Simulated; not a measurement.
# Li2Mn2V2O8, PBE +U: a self-consistent calculation at fixed positions

Program: an electronic-structure code (development build), plane waves with its own PAW datasets. The cell matches entry 2202307 of the Crystallography Open Database, at 1.006 times its volume per atom.

## Input

Lengths are in Å, energies in eV and positions fractional. Keys for the starting density, mixing and convergence are left out.

```yaml
crystal:
  lattice:
    - [2.88815712, 4.38023801, 0.0]
    - [2.88815712, -4.38023801, 0.0]
    - [0.0, 0.0, -6.37649373]
  symmetry: { detect: false, time_reversal: true }
  atoms:
    - { symbol: Li, position: [0.6637, 0.3363, 0.75] }
    - { symbol: Li, position: [0.3363, 0.6637, 0.25] }
    - { symbol: Mn, position: [0.0, 0.0, 0.0], spin: 4.5 }
    - { symbol: Mn, position: [0.0, 0.0, 0.5], spin: 4.5 }
    - { symbol: V, position: [0.35663, 0.64337, 0.75], spin: 2.0 }
    - { symbol: V, position: [0.64337, 0.35663, 0.25], spin: 2.0 }
    - { symbol: O, position: [0.72025, 0.76075, 0.75] }
    - { symbol: O, position: [0.27975, 0.23925, 0.25] }
    - { symbol: O, position: [0.76075, 0.72025, 0.25] }
    - { symbol: O, position: [0.23925, 0.27975, 0.75] }
    - { symbol: O, position: [0.246, 0.754, 0.96772] }
    - { symbol: O, position: [0.754, 0.246, 0.46772] }
    - { symbol: O, position: [0.754, 0.246, 0.03228] }
    - { symbol: O, position: [0.246, 0.754, 0.53228] }
kpoints:
  mp_grid: { grid: [4, 4, 3], shift: [0.0, 0.0, 0.0] }
magnetization:
  spin_polarized: true
scf:
  occupations: { method: tetrahedron }
  lower_state_search: standard
hamiltonian:
  pseudopotentials: { kind: paw }
  xc: pbe
  hubbard:
    projectors: all-electron-ortho-atomic
    sites:
      - { species: Mn, l: d, u: 3.29, j: 0.65 }
      - { species: V, l: d, u: 5.61, j: 0.48 }
basis:
  ecutwfc: 420
```

## Result

- Free energy: -18569.1386 eV per cell, -1326.3670 eV per atom (its zero depends on the PAW datasets)
- Valence electrons: 110
- k-points at the start of the run: 26
- Spin: collinear
- Total spin moment of the cell: about 0.0 μB

Electrons near each atom are the smooth valence density's integral over a sphere (radii in Å: Li 1.40, Mn 1.40, V 1.40, O 0.95). The spheres may overlap, only waves up to 11 Å⁻¹ are summed, and the values aren't ionic charges. The spin moments are the program's own, from other spheres that don't overlap.

| Atom | Electrons | Spin moment, μB |
|---|---|---|
| Li 1 | 3.27 | 0.00 |
| Li 2 | 3.27 | 0.00 |
| Mn 3 | 14.07 | 4.17 |
| Mn 4 | 14.07 | -4.17 |
| V 5 | 14.61 | 0.00 |
| V 6 | 14.61 | 0.00 |
| O 7 | 5.74 | 0.00 |
| O 8 | 5.74 | 0.00 |
| O 9 | 5.74 | 0.00 |
| O 10 | 5.74 | 0.00 |
| O 11 | 5.75 | 0.00 |
| O 12 | 5.75 | 0.00 |
| O 13 | 5.75 | 0.00 |
| O 14 | 5.75 | 0.00 |

Long-wave Fourier components of the smooth valence density, as its integral over the cell times exp(-iG·r), in electrons:

| h k l | d, Å | Re | Im |
|---|---|---|---|
| 0 1 0 | 4.822 | 9.07 | 0.00 |
| 1 0 0 | 4.822 | 9.07 | 0.00 |
| 1 -1 0 | 4.380 | 17.0 | 0.00 |
| 0 1 1 | 3.846 | -15.5 | 0.00 |
| 0 1 -1 | 3.846 | 15.5 | 0.00 |
| 1 0 1 | 3.846 | 15.5 | 0.00 |
| 1 0 -1 | 3.846 | -15.5 | 0.00 |
| 1 -1 1 | 3.611 | -18.9 | 0.00 |
| 1 -1 -1 | 3.611 | 18.9 | 0.00 |
| 0 0 2 | 3.188 | -0.85 | 0.00 |
| 1 1 0 | 2.888 | 39.7 | 0.00 |
| 0 1 2 | 2.660 | 31.6 | 0.00 |
| 0 1 -2 | 2.660 | 31.6 | 0.00 |
| 1 0 2 | 2.660 | 31.6 | 0.00 |

This state isn't known to be the ground state.
